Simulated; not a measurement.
# Cu2O2Ni, r2SCAN0: a self-consistent calculation at fixed positions

Program: an electronic-structure code (development build), plane waves with its own PAW datasets. The cell is a known structure type with other elements put in, at an estimated volume. It was generated, and needn't be a real material.

## Input

Lengths are in Å, energies in eV and positions fractional. Keys for the starting density, mixing and convergence are left out.

```yaml
crystal:
  lattice:
    - [2.664473, 0.0, 0.0]
    - [-1.332236, 0.769168, 7.340733]
    - [1.332236, -2.307503, 0.0]
  atoms:
    - { symbol: Cu, position: [0.2137, 0.6411, 0.2137], spin: 1.0 }
    - { symbol: Cu, position: [0.7863, 0.3589, 0.7863], spin: 1.0 }
    - { symbol: O, position: [0.3762, 0.1286, 0.3762] }
    - { symbol: O, position: [0.6238, 0.8714, 0.6238] }
    - { symbol: Ni, position: [0.0, 0.0, 0.0], spin: 2.0 }
kpoints:
  mp_grid: { grid: [8, 3, 8], shift: [0, 0, 0] }
magnetization:
  spin_polarized: true
scf:
  occupations: { method: fermi_dirac }
hamiltonian:
  pseudopotentials: { kind: paw }
  xc: r2scan0
basis:
  ecutwfc: 500
```

## Result

- Free energy: -20233.7232 eV per cell, -4046.7446 eV per atom (its zero depends on the PAW datasets)
- Energy extrapolated to zero smearing: -20233.7188 eV per cell
- Valence electrons: 68
- k-points at the start of the run: 57
- Spin: collinear
- Total spin moment of the cell: about 1.0 μB

Electrons near each atom are the smooth valence density's integral over a sphere (radii in Å: Cu 1.40, O 0.95, Ni 1.38). The spheres may overlap, only waves up to 11 Å⁻¹ are summed, and the values aren't ionic charges. The spin moments are the program's own, from other spheres that don't overlap.

| Atom | Electrons | Spin moment, μB |
|---|---|---|
| Cu 1 | 18.64 | -0.02 |
| Cu 2 | 18.64 | -0.02 |
| O 3 | 5.91 | -0.08 |
| O 4 | 5.91 | -0.08 |
| Ni 5 | 20.29 | 1.10 |

Long-wave Fourier components of the smooth valence density, as its integral over the cell times exp(-iG·r), in electrons:

| h k l | d, Å | Re | Im |
|---|---|---|---|
| 0 1 0 | 7.341 | 2.02 | 0.00 |
| 0 2 0 | 3.670 | 7.98 | 0.00 |
| 0 3 0 | 2.447 | 29.5 | 0.00 |
| 1 0 0 | 2.295 | 12.2 | 0.00 |
| 1 -1 1 | 2.295 | 12.2 | 0.00 |
| 0 0 1 | 2.295 | 12.2 | 0.00 |
| 1 -1 0 | 2.258 | -10.9 | 0.00 |
| 1 0 1 | 2.258 | -10.9 | 0.00 |
| 0 1 -1 | 2.258 | -10.9 | 0.00 |
| 1 1 0 | 2.128 | 19.1 | 0.00 |
| 1 -2 1 | 2.128 | 19.1 | 0.00 |
| 0 1 1 | 2.128 | 19.1 | 0.00 |
| 1 1 1 | 2.044 | 36.6 | 0.00 |
| 1 -2 0 | 2.044 | 36.6 | 0.00 |

This state isn't known to be the ground state.
